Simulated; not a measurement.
# FeI2, PBEsol with spin-orbit coupling: a self-consistent calculation at fixed positions

Program: an electronic-structure code (development build), plane waves with its own PAW datasets. The cell matches entry 9009103 of the Crystallography Open Database, at 0.963 times its volume per atom.

## Input

Lengths are in Å, energies in eV and positions fractional. Keys for the starting density, mixing and convergence are left out.

```yaml
crystal:
  lattice:
    - [3.98962481, 0.0, 0.0]
    - [-1.9948124, 3.45511384, 0.0]
    - [0.0, 0.0, 6.66583353]
  atoms:
    - { symbol: Fe, position: [0.0, 0.0, 0.0], spin: 4, spin_axis: [1.0, 0.0, 0.0] }
    - { symbol: I, position: [0.33333, 0.66667, 0.25] }
    - { symbol: I, position: [0.66667, 0.33333, 0.75] }
kpoints:
  mp_grid: { grid: [5, 5, 3], shift: [0.0, 0.0, 0.0] }
magnetization:
  noncollinear: true
  spin_orbit: true
scf:
  occupations: { method: fermi_dirac, width: 0.0132 }
hamiltonian:
  pseudopotentials: { kind: paw_fr }
  xc: pbesol
basis:
  ecutwfc: 420
```

## Result

- Free energy: -19319.6248 eV per cell, -6439.8749 eV per atom (its zero depends on the PAW datasets)
- Energy extrapolated to zero smearing: -19319.6242 eV per cell
- Valence electrons: 50
- k-points at the start of the run: 24
- Spin: spinor wavefunctions
- Total spin moment of the cell: about (4.0, 0.0, 0.0) μB

Electrons near each atom are the smooth valence density's integral over a sphere (radii in Å: Fe 1.40, I 1.40). The spheres may overlap, only waves up to 11 Å⁻¹ are summed, and the values aren't ionic charges. The spin moments are the program's own, under a smooth weight round each atom that overlaps its neighbours', so an atom can show some of a neighbour's spin and they needn't add up to the total.

| Atom | Electrons | Spin moment (x, y, z), μB |
|---|---|---|
| Fe 1 | 15.02 | 3.22, 0.00, 0.00 |
| I 2 | 15.09 | 0.13, 0.00, 0.00 |
| I 3 | 15.09 | 0.13, 0.00, 0.00 |

Long-wave Fourier components of the smooth valence density, as its integral over the cell times exp(-iG·r), in electrons:

| h k l | d, Å | Re | Im |
|---|---|---|---|
| 0 0 1 | 6.666 | 14.7 | 0.00 |
| 1 0 0 | 3.455 | 0.87 | 0.00 |
| 1 -1 0 | 3.455 | 0.87 | 0.00 |
| 0 1 0 | 3.455 | 0.87 | 0.00 |
| 0 0 2 | 3.333 | -10.1 | 0.00 |
| 1 0 1 | 3.067 | -6.40 | 0.00 |
| 1 0 -1 | 3.067 | 29.2 | 0.00 |
| 1 -1 1 | 3.067 | 29.2 | 0.00 |
| 1 -1 -1 | 3.067 | -6.40 | 0.00 |
| 0 1 1 | 3.067 | 29.2 | 0.00 |
| 0 1 -1 | 3.067 | -6.40 | 0.00 |
| 1 0 2 | 2.399 | 17.8 | 0.00 |
| 1 0 -2 | 2.399 | 17.9 | 0.00 |
| 1 -1 2 | 2.399 | 17.9 | 0.00 |

This state isn't known to be the ground state.
